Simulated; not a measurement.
# N2SbSm2, r2SCAN: a self-consistent calculation at fixed positions

Program: an electronic-structure code (development build), plane waves with its own PAW datasets. The cell is a known structure type with other elements put in, at an estimated volume. It was generated, and needn't be a real material.

## Input

Lengths are in Å, energies in eV and positions fractional. Keys for the starting density, mixing and convergence are left out.

```yaml
crystal:
  lattice:
    - [0.0, 4.04092216, 0.0]
    - [4.04092216, 0.0, 0.0]
    - [2.02046108, 2.02046108, -6.40178592]
  atoms:
    - { symbol: "N", position: [0.25, 0.75, 0.5] }
    - { symbol: "N", position: [0.75, 0.25, 0.5] }
    - { symbol: Sb, position: [0.0, 0.0, 0.0] }
    - { symbol: Sm, position: [0.344, 0.344, 0.312] }
    - { symbol: Sm, position: [0.656, 0.656, 0.688] }
kpoints:
  mp_grid: { grid: [5, 5, 3], shift: [0.0, 0.0, 0.0] }
magnetization:
  spin_polarized: false
scf:
  occupations: { method: fermi_dirac }
  lower_state_search: standard
hamiltonian:
  pseudopotentials: { kind: paw }
  xc: r2scan
basis:
  ecutwfc: 500
```

## Result

- Free energy: -23779.6322 eV per cell, -4755.9264 eV per atom (its zero depends on the PAW datasets)
- Energy extrapolated to zero smearing: -23779.4703 eV per cell
- Valence electrons: 57
- k-points at the start of the run: 24
- Spin: not polarised

Electrons near each atom are the smooth valence density's integral over a sphere (radii in Å: N 1.02, Sb 1.40, Sm 1.40). The spheres may overlap, only waves up to 11 Å⁻¹ are summed, and the values aren't ionic charges.

| Atom | Electrons |
|---|---|
| N 1 | 4.74 |
| N 2 | 4.74 |
| Sb 3 | 13.03 |
| Sm 4 | 13.76 |
| Sm 5 | 13.76 |

Long-wave Fourier components of the smooth valence density, as its integral over the cell times exp(-iG·r), in electrons:

| h k l | d, Å | Re | Im |
|---|---|---|---|
| 0 0 1 | 6.402 | -6.65 | 0.00 |
| 0 1 0 | 3.854 | -1.16 | 0.00 |
| 0 1 1 | 3.854 | -1.13 | 0.00 |
| 1 0 0 | 3.854 | -1.16 | 0.00 |
| 1 0 1 | 3.854 | -1.13 | 0.00 |
| 0 0 2 | 3.201 | 3.63 | 0.00 |
| 0 1 2 | 2.934 | 25.2 | 0.00 |
| 0 1 -1 | 2.934 | 25.2 | 0.00 |
| 1 0 2 | 2.934 | 25.2 | 0.00 |
| 1 0 -1 | 2.934 | 25.2 | 0.00 |
| 1 1 1 | 2.857 | 18.2 | 0.00 |
| 1 -1 0 | 2.857 | 18.1 | 0.00 |
| 1 1 0 | 2.609 | 8.17 | 0.00 |
| 1 1 2 | 2.609 | 8.13 | 0.00 |

This state isn't known to be the ground state.
